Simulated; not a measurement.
# Ga4Ti2Er, PBE: a self-consistent calculation at fixed positions

Program: an electronic-structure code (development build), plane waves with its own PAW datasets. The cell is strained, with displaced atoms. It was generated, and needn't be a real material.

## Input

Lengths are in Å, energies in eV and positions fractional. Keys for the starting density, mixing and convergence are left out.

```yaml
crystal:
  lattice:
    - [0.008956, 0.062271, 5.626401]
    - [3.463423, -3.427115, 2.78052]
    - [3.353334, 3.325981, -2.76954]
  atoms:
    - { symbol: Ga, position: [0.303681, 0.980156, 0.622298] }
    - { symbol: Ga, position: [0.338732, 0.389871, 0.000562] }
    - { symbol: Ga, position: [0.725313, 0.005428, 0.362814] }
    - { symbol: Ga, position: [0.677568, 0.586911, 0.985002] }
    - { symbol: Ti, position: [0.768627, 0.450268, 0.459393] }
    - { symbol: Ti, position: [0.266544, 0.484978, 0.492463] }
    - { symbol: Er, position: [0.005993, 0.012971, 0.001451] }
kpoints:
  mp_grid: { grid: [4, 4, 4], shift: [0.0, 0.5, 0.5] }
magnetization:
  spin_polarized: false
scf:
  occupations: { method: fermi_dirac }
  lower_state_search: "off"
hamiltonian:
  pseudopotentials: { kind: paw }
  xc: pbe
basis:
  ecutwfc: 420
```

## Result

- Free energy: -32220.2712 eV per cell, -4602.8959 eV per atom (its zero depends on the PAW datasets)
- Energy extrapolated to zero smearing: -32219.9062 eV per cell
- Valence electrons: 98
- k-points at the start of the run: 32
- Spin: not polarised

Electrons near each atom are the smooth valence density's integral over a sphere (radii in Å: Ga 1.40, Ti 1.40, Er 1.40). The spheres may overlap, only waves up to 11 Å⁻¹ are summed, and the values aren't ionic charges.

| Atom | Electrons |
|---|---|
| Ga 1 | 12.11 |
| Ga 2 | 12.24 |
| Ga 3 | 12.16 |
| Ga 4 | 12.22 |
| Ti 5 | 10.96 |
| Ti 6 | 10.80 |
| Er 7 | 19.99 |

Long-wave Fourier components of the smooth valence density, as its integral over the cell times exp(-iG·r), in electrons:

| h k l | d, Å | Re | Im |
|---|---|---|---|
| 0 1 0 | 4.891 | 3.38 | -5.77 |
| 0 0 1 | 4.748 | 6.13 | -2.79 |
| 1 0 0 | 4.386 | 2.15 | 0.35 |
| 1 1 0 | 4.346 | 13.5 | -1.83 |
| 1 0 -1 | 4.330 | -5.25 | 2.53 |
| 1 1 -1 | 4.291 | 1.19 | -0.65 |
| 0 1 1 | 3.407 | -0.34 | 0.80 |
| 0 1 -1 | 3.406 | 4.19 | -0.69 |
| 2 1 -1 | 2.813 | 32.8 | -3.95 |
| 1 -1 0 | 2.725 | 21.9 | -0.07 |
| 1 -1 -1 | 2.712 | 23.0 | -1.66 |
| 1 2 0 | 2.697 | 20.4 | -2.47 |
| 1 2 -1 | 2.683 | 15.3 | -1.22 |
| 1 0 1 | 2.679 | 20.6 | -1.19 |

This state isn't known to be the ground state.
